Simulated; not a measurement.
# H4Ti2Fe2, a composed functional: a self-consistent calculation at fixed positions

Program: an electronic-structure code (development build), plane waves with its own PAW datasets. The cell matches entry 1525207 of the Crystallography Open Database, at 1.022 times its volume per atom.

## Input

Lengths are in Å, energies in eV and positions fractional. Keys for the starting density, mixing and convergence are left out.

```yaml
crystal:
  lattice:
    - [4.741646, 0.0, 0.0]
    - [-0.58061, 4.694804, 0.0]
    - [0.0, 0.0, 2.855261]
  atoms:
    - { symbol: H, position: [0.0, 0.0, 0.0] }
    - { symbol: Ti, position: [0.274, 0.231, 0.5] }
    - { symbol: Ti, position: [0.726, 0.769, 0.5] }
    - { symbol: H, position: [0.5, 0.0, 0.0] }
    - { symbol: H, position: [0.0, 0.5, 0.5] }
    - { symbol: H, position: [0.5, 0.5, 0.0] }
    - { symbol: Fe, position: [0.2, 0.736, 0.0] }
    - { symbol: Fe, position: [0.8, 0.264, 0.0] }
kpoints:
  mp_grid: { grid: [4, 4, 6], shift: [0.0, 0.0, 0.0] }
magnetization:
  spin_polarized: false
scf:
  occupations: { method: cold, width: 0.0942 }
  lower_state_search: "off"
hamiltonian:
  pseudopotentials: { kind: paw }
  xc: { exchange: { slater: 0.16, pbe: 0.84 }, correlation: lyp }
basis:
  ecutwfc: 420
```

## Result

- Free energy: -13975.4848 eV per cell, -1746.9356 eV per atom (its zero depends on the PAW datasets)
- Energy extrapolated to zero smearing: -13975.4829 eV per cell
- Valence electrons: 60
- k-points at the start of the run: 40
- Spin: not polarised

Electrons near each atom are the smooth valence density's integral over a sphere (radii in Å: H 0.66, Ti 1.40, Fe 1.40). The spheres may overlap, only waves up to 11 Å⁻¹ are summed, and the values aren't ionic charges.

| Atom | Electrons |
|---|---|
| H 1 | 0.77 |
| Ti 2 | 11.08 |
| Ti 3 | 11.08 |
| H 4 | 0.72 |
| H 5 | 0.70 |
| H 6 | 0.70 |
| Fe 7 | 16.08 |
| Fe 8 | 16.08 |

Long-wave Fourier components of the smooth valence density, as its integral over the cell times exp(-iG·r), in electrons:

| h k l | d, Å | Re | Im |
|---|---|---|---|
| 1 0 0 | 4.706 | 5.70 | 0.00 |
| 0 1 0 | 4.695 | -0.14 | 0.00 |
| 1 -1 0 | 3.549 | -8.54 | 0.00 |
| 1 1 0 | 3.137 | 6.59 | 0.00 |
| 0 0 1 | 2.855 | 9.56 | 0.00 |
| 1 0 1 | 2.441 | 6.91 | 0.00 |
| 1 0 -1 | 2.441 | 6.91 | 0.00 |
| 0 1 1 | 2.439 | -2.11 | 0.00 |
| 0 1 -1 | 2.439 | -2.11 | 0.00 |
| 2 0 0 | 2.353 | -24.8 | 0.00 |
| 0 2 0 | 2.347 | -28.3 | 0.00 |
| 1 -1 1 | 2.224 | -27.6 | 0.00 |
| 1 -1 -1 | 2.224 | -27.6 | 0.00 |
| 2 -1 0 | 2.215 | -13.9 | 0.00 |

This state isn't known to be the ground state.
